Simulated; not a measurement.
# HoNa, a composed functional: a self-consistent calculation at fixed positions

Program: an electronic-structure code (development build), plane waves with its own PAW datasets. The cell is a known structure type with other elements put in, at an estimated volume. It was generated, and needn't be a real material.

## Input

Lengths are in Å, energies in eV and positions fractional. Keys for the starting density, mixing and convergence are left out.

```yaml
crystal:
  lattice:
    - [3.581988, 0.0, 0.0]
    - [0.0, 3.581988, 0.0]
    - [0.0, 0.0, 3.581988]
  atoms:
    - { symbol: Ho, position: [0.5, 0.5, 0.5] }
    - { symbol: Na, position: [0.0, 0.0, 0.0] }
kpoints:
  mp_grid: { grid: [5, 5, 5], shift: [0.0, 0.0, 0.0] }
magnetization:
  spin_polarized: false
scf:
  occupations: { method: fermi_dirac }
  lower_state_search: standard
hamiltonian:
  pseudopotentials: { kind: paw }
  xc: { exchange: r2scan, correlation: pbe }
basis:
  ecutwfc: 500
```

## Result

- Free energy: -12812.9722 eV per cell, -6406.4861 eV per atom (its zero depends on the PAW datasets)
- Energy extrapolated to zero smearing: -12812.7815 eV per cell
- Valence electrons: 30
- k-points at the start of the run: 63 (the crystal's symmetry wasn't imposed)
- Spin: not polarised

Electrons near each atom are the smooth valence density's integral over a sphere (radii in Å: Ho 1.40, Na 1.40). The spheres may overlap, only waves up to 11 Å⁻¹ are summed, and the values aren't ionic charges.

| Atom | Electrons |
|---|---|
| Ho 1 | 18.94 |
| Na 2 | 8.66 |

Long-wave Fourier components of the smooth valence density, as its integral over the cell times exp(-iG·r), in electrons:

| h k l | d, Å | Re | Im |
|---|---|---|---|
| 0 0 1 | 3.582 | -7.88 | 0.00 |
| 0 1 0 | 3.582 | -7.88 | 0.00 |
| 1 0 0 | 3.582 | -7.88 | 0.00 |
| 0 1 1 | 2.533 | 18.1 | 0.00 |
| 0 1 -1 | 2.533 | 18.1 | 0.00 |
| 1 0 1 | 2.533 | 18.1 | 0.00 |
| 1 0 -1 | 2.533 | 18.1 | 0.00 |
| 1 1 0 | 2.533 | 18.1 | 0.00 |
| 1 -1 0 | 2.533 | 18.1 | 0.00 |
| 1 1 1 | 2.068 | -4.45 | 0.00 |
| 1 1 -1 | 2.068 | -4.45 | 0.00 |
| 1 -1 1 | 2.068 | -4.45 | 0.00 |
| 1 -1 -1 | 2.068 | -4.45 | 0.00 |
| 0 0 2 | 1.791 | 13.0 | 0.00 |

This state isn't known to be the ground state.
